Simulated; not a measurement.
# ClBi, r2SCAN: a self-consistent calculation at fixed positions

Program: an electronic-structure code (development build), plane waves with its own PAW datasets. The system is an isolated atom, molecule or cluster in a periodic box.

## Input

Lengths are in Å, energies in eV and positions fractional. Keys for the starting density, mixing and convergence are left out.

```yaml
crystal:
  lattice:
    - [10.810399, 0.0, 0.0]
    - [0.0, 12.523852, 0.0]
    - [0.0, 0.0, 10.613177]
  atoms:
    - { symbol: Cl, position: [0.526860161, 0.576775727, 0.484291984], spin: 2.0 }
    - { symbol: Bi, position: [0.473139839, 0.423224273, 0.515708016] }
kpoints:
  mp_grid: { grid: [1, 1, 1], shift: [0.0, 0.0, 0.0] }
magnetization:
  spin_polarized: true
scf:
  occupations: { method: fermi_dirac, width: 0.0226 }
hamiltonian:
  pseudopotentials: { kind: paw }
  xc: r2scan
basis:
  ecutwfc: 500
```

## Result

- Free energy: -13492.3101 eV per cell, -6746.1551 eV per atom (its zero depends on the PAW datasets)
- Energy extrapolated to zero smearing: -13492.3101 eV per cell
- Valence electrons: 22
- k-points at the start of the run: 1
- Spin: collinear
- Total spin moment of the cell: about 2.0 μB

Electrons near each atom are the smooth valence density's integral over a sphere (radii in Å: Cl 1.28, Bi 1.40). The spheres may overlap, only waves up to 11 Å⁻¹ are summed, and the values aren't ionic charges. The spin moments are the program's own, from other spheres that don't overlap.

| Atom | Electrons | Spin moment, μB |
|---|---|---|
| Cl 1 | 6.56 | 0.13 |
| Bi 2 | 13.16 | 0.12 |

Long-wave Fourier components of the smooth valence density, as its integral over the cell times exp(-iG·r), in electrons:

| h k l | d, Å | Re | Im |
|---|---|---|---|
| 0 1 0 | 12.524 | -18.7 | -3.50 |
| 1 0 0 | 10.810 | -20.4 | -1.24 |
| 0 0 1 | 10.613 | -20.6 | 0.73 |
| 1 1 0 | 8.183 | 15.8 | 4.31 |
| 1 -1 0 | 8.183 | 18.9 | -2.18 |
| 0 1 1 | 8.097 | 18.4 | 2.64 |
| 0 1 -1 | 8.097 | 16.6 | 3.89 |
| 1 0 1 | 7.573 | 19.5 | 0.48 |
| 1 0 -1 | 7.573 | 18.9 | 1.83 |
| 1 1 1 | 6.481 | -16.0 | -3.51 |
| 1 1 -1 | 6.481 | -13.7 | -4.57 |
| 1 -1 1 | 6.481 | -17.2 | 2.67 |
| 1 -1 -1 | 6.481 | -18.3 | 1.42 |
| 0 2 0 | 6.262 | 10.5 | 5.48 |

This state isn't known to be the ground state.
